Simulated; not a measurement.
# HoBi, PBE: a self-consistent calculation at fixed positions

Program: an electronic-structure code (development build), plane waves with its own PAW datasets. The cell matches entry 9008643 of the Crystallography Open Database, at 1.037 times its volume per atom.

## Input

Lengths are in Å, energies in eV and positions fractional. Keys for the starting density, mixing and convergence are left out.

```yaml
crystal:
  lattice:
    - [0.0, 3.151917, 3.151917]
    - [3.151917, 0.0, 3.151917]
    - [3.151917, 3.151917, 0.0]
  atoms:
    - { symbol: Ho, position: [0.0, 0.0, 0.0] }
    - { symbol: Bi, position: [0.5, 0.5, 0.5] }
kpoints:
  mp_grid: { grid: [5, 5, 5], shift: [0.0, 0.0, 0.0] }
magnetization:
  spin_polarized: false
scf:
  occupations: { method: fermi_dirac }
  lower_state_search: "off"
hamiltonian:
  pseudopotentials: { kind: paw }
  xc: pbe
basis:
  ecutwfc: 420
```

## Result

- Free energy: -23715.1186 eV per cell, -11857.5593 eV per atom (its zero depends on the PAW datasets)
- Energy extrapolated to zero smearing: -23714.7742 eV per cell
- Valence electrons: 36
- k-points at the start of the run: 10
- Spin: not polarised

Electrons near each atom are the smooth valence density's integral over a sphere (radii in Å: Ho 1.40, Bi 1.40). The spheres may overlap, only waves up to 11 Å⁻¹ are summed, and the values aren't ionic charges.

| Atom | Electrons |
|---|---|
| Ho 1 | 18.91 |
| Bi 2 | 13.06 |

Long-wave Fourier components of the smooth valence density, as its integral over the cell times exp(-iG·r), in electrons:

| h k l | d, Å | Re | Im |
|---|---|---|---|
| 0 0 1 | 3.639 | 5.66 | 0.00 |
| 0 1 0 | 3.639 | 5.66 | 0.00 |
| 1 0 0 | 3.639 | 5.66 | 0.00 |
| 1 1 1 | 3.639 | 5.66 | 0.00 |
| 0 1 1 | 3.152 | 22.3 | 0.00 |
| 1 0 1 | 3.152 | 22.3 | 0.00 |
| 1 1 0 | 3.152 | 22.3 | 0.00 |
| 0 1 -1 | 2.229 | 15.9 | 0.00 |
| 1 0 -1 | 2.229 | 15.9 | 0.00 |
| 1 1 2 | 2.229 | 15.9 | 0.00 |
| 1 2 1 | 2.229 | 15.9 | 0.00 |
| 1 -1 0 | 2.229 | 15.9 | 0.00 |
| 2 1 1 | 2.229 | 15.9 | 0.00 |
| 0 1 2 | 1.901 | 5.00 | 0.00 |

This state isn't known to be the ground state.
